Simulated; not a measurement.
# BaTe, r2SCAN: a self-consistent calculation at fixed positions

Program: an electronic-structure code (development build), plane waves with its own PAW datasets. The cell is a known structure type with other elements put in, then strained and with its atoms displaced. It was generated, and needn't be a real material.

## Input

Lengths are in Å, energies in eV and positions fractional. Keys for the starting density, mixing and convergence are left out.

```yaml
crystal:
  lattice:
    - [-0.002144, 3.175591, 3.249053]
    - [3.244182, 0.074934, 3.171974]
    - [3.270253, 3.124583, 0.048863]
  atoms:
    - { symbol: Ba, position: [0.991523, 0.005669, 0.009907] }
    - { symbol: Te, position: [0.253572, 0.252569, 0.251055] }
kpoints:
  mp_grid: { grid: [5, 5, 5], shift: [0.0, 0.0, 0.5] }
magnetization:
  spin_polarized: false
scf:
  occupations: { method: fermi_dirac, width: 0.026 }
  lower_state_search: "off"
hamiltonian:
  pseudopotentials: { kind: paw }
  xc: r2scan
basis:
  ecutwfc: 500
```

## Result

- Free energy: -12958.6870 eV per cell, -6479.3435 eV per atom (its zero depends on the PAW datasets)
- Energy extrapolated to zero smearing: -12958.6870 eV per cell
- Valence electrons: 26
- k-points at the start of the run: 63
- Spin: not polarised

Electrons near each atom are the smooth valence density's integral over a sphere (radii in Å: Ba 1.40, Te 1.40). The spheres may overlap, only waves up to 11 Å⁻¹ are summed, and the values aren't ionic charges.

| Atom | Electrons |
|---|---|
| Ba 1 | 7.78 |
| Te 2 | 14.66 |

Long-wave Fourier components of the smooth valence density, as its integral over the cell times exp(-iG·r), in electrons:

| h k l | d, Å | Re | Im |
|---|---|---|---|
| 1 0 0 | 3.727 | 4.55 | -11.0 |
| 1 1 1 | 3.725 | 5.31 | 11.1 |
| 0 0 1 | 3.645 | 4.59 | -11.4 |
| 0 1 0 | 3.607 | 4.41 | -11.2 |
| 0 1 1 | 3.258 | -6.15 | -0.16 |
| 1 1 0 | 3.184 | -6.08 | 0.45 |
| 1 0 1 | 3.111 | -6.03 | 0.25 |
| 1 0 -1 | 2.288 | 8.79 | 0.09 |
| 2 1 1 | 2.271 | 8.68 | -0.46 |
| 1 2 1 | 2.267 | 8.64 | -0.58 |
| 1 1 2 | 2.259 | 8.60 | -0.55 |
| 1 -1 0 | 2.241 | 8.48 | 0.11 |
| 0 1 -1 | 2.182 | 8.10 | -0.03 |
| 1 -1 -1 | 1.960 | 0.82 | 5.88 |

This state isn't known to be the ground state.
